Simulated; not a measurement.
# Mg4Pd4Eu4, r2SCAN: a self-consistent calculation at fixed positions

Program: an electronic-structure code (development build), plane waves with its own PAW datasets. The cell matches entry 1536950 of the Crystallography Open Database, at 0.999 times its volume per atom.

## Input

Lengths are in Å, energies in eV and positions fractional. Keys for the starting density, mixing and convergence are left out.

```yaml
crystal:
  lattice:
    - [7.537023, 0.0, 0.0]
    - [0.0, 4.401838, 0.0]
    - [0.0, 0.0, 8.661003]
  atoms:
    - { symbol: Mg, position: [0.1368, 0.25, 0.0623] }
    - { symbol: Mg, position: [0.3632, 0.75, 0.5623] }
    - { symbol: Mg, position: [0.6368, 0.25, 0.4377] }
    - { symbol: Mg, position: [0.8632, 0.75, 0.9377] }
    - { symbol: Pd, position: [0.2748, 0.25, 0.37819] }
    - { symbol: Pd, position: [0.2252, 0.75, 0.87819] }
    - { symbol: Pd, position: [0.7748, 0.25, 0.12181] }
    - { symbol: Pd, position: [0.7252, 0.75, 0.62181] }
    - { symbol: Eu, position: [0.0298, 0.25, 0.67711] }
    - { symbol: Eu, position: [0.4702, 0.75, 0.17711] }
    - { symbol: Eu, position: [0.5298, 0.25, 0.82289] }
    - { symbol: Eu, position: [0.9702, 0.75, 0.32289] }
kpoints:
  mp_grid: { grid: [3, 4, 2], shift: [0.0, 0.0, 0.0] }
magnetization:
  spin_polarized: false
scf:
  occupations: { method: fermi_dirac, width: 0.0299 }
  lower_state_search: standard
hamiltonian:
  pseudopotentials: { kind: paw }
  xc: r2scan
basis:
  ecutwfc: 500
```

## Result

- Free energy: -70746.6984 eV per cell, -5895.5582 eV per atom (its zero depends on the PAW datasets)
- Energy extrapolated to zero smearing: -70746.6526 eV per cell
- Valence electrons: 180
- k-points at the start of the run: 12
- Spin: not polarised

Electrons near each atom are the smooth valence density's integral over a sphere (radii in Å: Mg 1.40, Pd 1.40, Eu 1.40). The spheres may overlap, only waves up to 11 Å⁻¹ are summed, and the values aren't ionic charges.

| Atom | Electrons |
|---|---|
| Mg 1 | 8.99 |
| Mg 2 | 8.99 |
| Mg 3 | 8.99 |
| Mg 4 | 8.99 |
| Pd 5 | 17.30 |
| Pd 6 | 17.30 |
| Pd 7 | 17.30 |
| Pd 8 | 17.30 |
| Eu 9 | 14.66 |
| Eu 10 | 14.66 |
| Eu 11 | 14.66 |
| Eu 12 | 14.66 |

Long-wave Fourier components of the smooth valence density, as its integral over the cell times exp(-iG·r), in electrons:

| h k l | d, Å | Re | Im |
|---|---|---|---|
| 1 0 1 | 5.686 | 4.15 | 0.00 |
| 1 0 -1 | 5.686 | 4.15 | 0.00 |
| 0 0 2 | 4.330 | -4.71 | 0.00 |
| 0 1 1 | 3.924 | -8.70 | 0.00 |
| 0 1 -1 | 3.924 | 8.70 | 0.00 |
| 2 0 0 | 3.768 | -14.1 | 0.00 |
| 1 0 2 | 3.755 | 30.3 | 0.00 |
| 1 0 -2 | 3.755 | -30.3 | 0.00 |
| 1 1 1 | 3.481 | 19.4 | 0.00 |
| 1 1 -1 | 3.481 | 19.4 | 0.00 |
| 1 -1 1 | 3.481 | -19.4 | 0.00 |
| 1 -1 -1 | 3.481 | -19.4 | 0.00 |
| 2 0 1 | 3.456 | 13.7 | 0.00 |
| 2 0 -1 | 3.456 | -13.7 | 0.00 |

This state isn't known to be the ground state.
